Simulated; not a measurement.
# Rh4Be4, r2SCAN: a self-consistent calculation at fixed positions

Program: an electronic-structure code (development build), plane waves with its own PAW datasets. The cell is a known structure type with other elements put in, at an estimated volume. It was generated, and needn't be a real material.

## Input

Lengths are in Å, energies in eV and positions fractional. Keys for the starting density, mixing and convergence are left out.

```yaml
crystal:
  lattice:
    - [4.29326902, 0.0, 0.0]
    - [0.0, 4.29326902, 0.0]
    - [0.0, 0.0, 4.29326902]
  atoms:
    - { symbol: Rh, position: [0.15, 0.15, 0.15] }
    - { symbol: Rh, position: [0.35, 0.85, 0.65] }
    - { symbol: Rh, position: [0.65, 0.35, 0.85] }
    - { symbol: Rh, position: [0.85, 0.65, 0.35] }
    - { symbol: Be, position: [0.844, 0.844, 0.844] }
    - { symbol: Be, position: [0.656, 0.156, 0.344] }
    - { symbol: Be, position: [0.344, 0.656, 0.156] }
    - { symbol: Be, position: [0.156, 0.344, 0.656] }
kpoints:
  mp_grid: { grid: [4, 4, 4], shift: [0.5, 0.5, 0.5] }
magnetization:
  spin_polarized: false
scf:
  occupations: { method: fermi_dirac }
  lower_state_search: "off"
hamiltonian:
  pseudopotentials: { kind: paw }
  xc: r2scan
basis:
  ecutwfc: 500
```

## Result

- Free energy: -26037.0332 eV per cell, -3254.6291 eV per atom (its zero depends on the PAW datasets)
- Energy extrapolated to zero smearing: -26036.9522 eV per cell
- Valence electrons: 76
- k-points at the start of the run: 4
- Spin: not polarised

Electrons near each atom are the smooth valence density's integral over a sphere (radii in Å: Rh 1.40, Be 1.31). The spheres may overlap, only waves up to 11 Å⁻¹ are summed, and the values aren't ionic charges.

| Atom | Electrons |
|---|---|
| Rh 1 | 16.87 |
| Rh 2 | 16.87 |
| Rh 3 | 16.87 |
| Rh 4 | 16.87 |
| Be 5 | 2.78 |
| Be 6 | 2.78 |
| Be 7 | 2.78 |
| Be 8 | 2.78 |

Long-wave Fourier components of the smooth valence density, as the integral over the cell of the density times exp(-iG·r), in electrons:

| h k l | d, Å | Re | Im |
|---|---|---|---|
| 0 1 1 | 3.036 | 0.00 | -19.4 |
| 0 1 -1 | 3.036 | 0.00 | -19.4 |
| 1 0 1 | 3.036 | 0.00 | -19.4 |
| 1 0 -1 | 3.036 | 0.00 | 19.4 |
| 1 1 0 | 3.036 | 0.00 | -19.4 |
| 1 -1 0 | 3.036 | 0.00 | -19.4 |
| 1 1 1 | 2.479 | 7.46 | 18.1 |
| 1 1 -1 | 2.479 | 7.46 | -18.1 |
| 1 -1 1 | 2.479 | 7.46 | -18.1 |
| 1 -1 -1 | 2.479 | 7.46 | 18.1 |
| 0 0 2 | 2.147 | -9.32 | 0.00 |
| 0 2 0 | 2.147 | -9.32 | 0.00 |
| 2 0 0 | 2.147 | -9.32 | 0.00 |
| 0 1 2 | 1.920 | 0.00 | -13.9 |

This state isn't known to be the ground state.
